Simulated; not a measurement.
# YRhAl4Si2, a composed functional: a self-consistent calculation at fixed positions

Program: an electronic-structure code (development build), plane waves with its own PAW datasets. The cell is a known structure type with other elements put in, at an estimated volume. It was generated, and needn't be a real material.

## Input

Lengths are in Å, energies in eV and positions fractional. Keys for the starting density, mixing and convergence are left out.

```yaml
crystal:
  lattice:
    - [4.086667, 0.0, 0.0]
    - [0.0, 4.086667, 0.0]
    - [0.0, 0.0, 8.111681]
  atoms:
    - { symbol: "Y", position: [0.0, 0.0, 0.5] }
    - { symbol: Rh, position: [0.0, 0.0, 0.0] }
    - { symbol: Al, position: [0.0, 0.5, 0.168] }
    - { symbol: Al, position: [0.5, 0.0, 0.168] }
    - { symbol: Al, position: [0.0, 0.5, 0.832] }
    - { symbol: Al, position: [0.5, 0.0, 0.832] }
    - { symbol: Si, position: [0.5, 0.5, 0.3574] }
    - { symbol: Si, position: [0.5, 0.5, 0.6426] }
kpoints:
  mp_grid: { grid: [5, 5, 3], shift: [0.5, 0.5, 0.5] }
magnetization:
  spin_polarized: false
scf:
  occupations: { method: fermi_dirac }
  lower_state_search: "off"
hamiltonian:
  pseudopotentials: { kind: paw }
  xc:
    exchange: { pbe: { weight: 1.0, kappa: 0.584, mu: 0.2169 } }
    correlation: pbesol
basis:
  ecutwfc: 420
```

## Result

- Free energy: -13678.3009 eV per cell, -1709.7876 eV per atom (its zero depends on the PAW datasets)
- Energy extrapolated to zero smearing: -13678.2459 eV per cell
- Valence electrons: 48
- k-points at the start of the run: 12
- Spin: not polarised

Electrons near each atom are the smooth valence density's integral over a sphere (radii in Å: Y 1.40, Rh 1.40, Al 1.40, Si 1.40). The spheres may overlap, only waves up to 11 Å⁻¹ are summed, and the values aren't ionic charges.

| Atom | Electrons |
|---|---|
| Y 1 | 8.89 |
| Rh 2 | 16.84 |
| Al 3 | 2.42 |
| Al 4 | 2.42 |
| Al 5 | 2.42 |
| Al 6 | 2.42 |
| Si 7 | 3.64 |
| Si 8 | 3.64 |

Long-wave Fourier components of the smooth valence density, as its integral over the cell times exp(-iG·r), in electrons:

| h k l | d, Å | Re | Im |
|---|---|---|---|
| 0 0 1 | 8.112 | 6.79 | 0.00 |
| 0 1 0 | 4.087 | 16.1 | 0.00 |
| 1 0 0 | 4.087 | 16.1 | 0.00 |
| 0 0 2 | 4.056 | 16.7 | 0.00 |
| 0 1 1 | 3.650 | 8.23 | 0.00 |
| 0 1 -1 | 3.650 | 8.23 | 0.00 |
| 1 0 1 | 3.650 | 8.23 | 0.00 |
| 1 0 -1 | 3.650 | 8.23 | 0.00 |
| 1 1 0 | 2.890 | 15.6 | 0.00 |
| 1 -1 0 | 2.890 | 15.6 | 0.00 |
| 0 1 2 | 2.879 | 15.8 | 0.00 |
| 0 1 -2 | 2.879 | 15.8 | 0.00 |
| 1 0 2 | 2.879 | 15.8 | 0.00 |
| 1 0 -2 | 2.879 | 15.8 | 0.00 |

This state isn't known to be the ground state.
